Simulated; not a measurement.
# LuPb2Cu4Sb2, r2SCAN: a self-consistent calculation at fixed positions

Program: an electronic-structure code (development build), plane waves with its own PAW datasets. The cell is a stack of two films. It was generated, and needn't be a real material.

## Input

Lengths are in Å, energies in eV and positions fractional. Keys for the starting density, mixing and convergence are left out.

```yaml
crystal:
  lattice:
    - [6.6783, -0.009821, -0.005999]
    - [0.487889, 3.856995, 0.002502]
    - [-0.007557, 0.006449, 8.528611]
  atoms:
    - { symbol: Lu, position: [0.219008, 0.533044, 0.346651] }
    - { symbol: Pb, position: [0.486496, 0.861361, 0.083995] }
    - { symbol: Pb, position: [0.876233, 0.239865, 0.1815] }
    - { symbol: Cu, position: [0.785527, 0.533803, 0.839595], spin: 1.0 }
    - { symbol: Cu, position: [0.804775, 0.96881, 0.603153], spin: 1.0 }
    - { symbol: Cu, position: [0.064076, 0.416284, 0.610233], spin: 1.0 }
    - { symbol: Cu, position: [0.509441, 0.982718, 0.824529], spin: 1.0 }
    - { symbol: Sb, position: [0.496613, 0.471521, 0.6203] }
    - { symbol: Sb, position: [0.063595, 0.969608, 0.820767] }
kpoints:
  mp_grid: { grid: [3, 5, 2], shift: [0.5, 0.5, 0.0] }
magnetization:
  spin_polarized: true
scf:
  occupations: { method: fermi_dirac }
hamiltonian:
  pseudopotentials: { kind: paw }
  xc: r2scan
basis:
  ecutwfc: 500
```

## Result

- Free energy: -78105.9128 eV per cell, -8678.4348 eV per atom (its zero depends on the PAW datasets)
- Energy extrapolated to zero smearing: -78105.8369 eV per cell
- Valence electrons: 159
- k-points at the start of the run: 16
- Spin: collinear, with every site's spin moment under 0.01 μB

Electrons near each atom are the smooth valence density's integral over a sphere (radii in Å: Lu 1.40, Pb 1.40, Cu 1.40, Sb 1.40). The spheres may overlap, only waves up to 11 Å⁻¹ are summed, and the values aren't ionic charges.

| Atom | Electrons |
|---|---|
| Lu 1 | 22.80 |
| Pb 2 | 12.14 |
| Pb 3 | 11.98 |
| Cu 4 | 18.54 |
| Cu 5 | 18.49 |
| Cu 6 | 18.65 |
| Cu 7 | 18.85 |
| Sb 8 | 13.23 |
| Sb 9 | 13.18 |

Long-wave Fourier components of the smooth valence density, as its integral over the cell times exp(-iG·r), in electrons:

| h k l | d, Å | Re | Im |
|---|---|---|---|
| 0 0 1 | 8.529 | -11.8 | 39.2 |
| 1 0 0 | 6.627 | 8.50 | 8.13 |
| 1 0 -1 | 5.238 | 9.36 | 16.0 |
| 1 0 1 | 5.228 | -44.2 | 12.5 |
| 0 0 2 | 4.264 | -24.3 | -3.73 |
| 0 1 0 | 3.858 | -10.3 | 2.16 |
| 1 0 -2 | 3.589 | -22.0 | 5.25 |
| 1 0 2 | 3.583 | 13.4 | -4.88 |
| 1 1 0 | 3.530 | -13.9 | 4.21 |
| 0 1 1 | 3.517 | 21.0 | 23.5 |
| 0 1 -1 | 3.513 | 27.0 | -7.06 |
| 2 0 0 | 3.313 | 8.10 | -0.27 |
| 1 1 1 | 3.262 | 6.33 | -54.2 |
| 1 1 -1 | 3.261 | -16.2 | -22.9 |

This state isn't known to be the ground state.
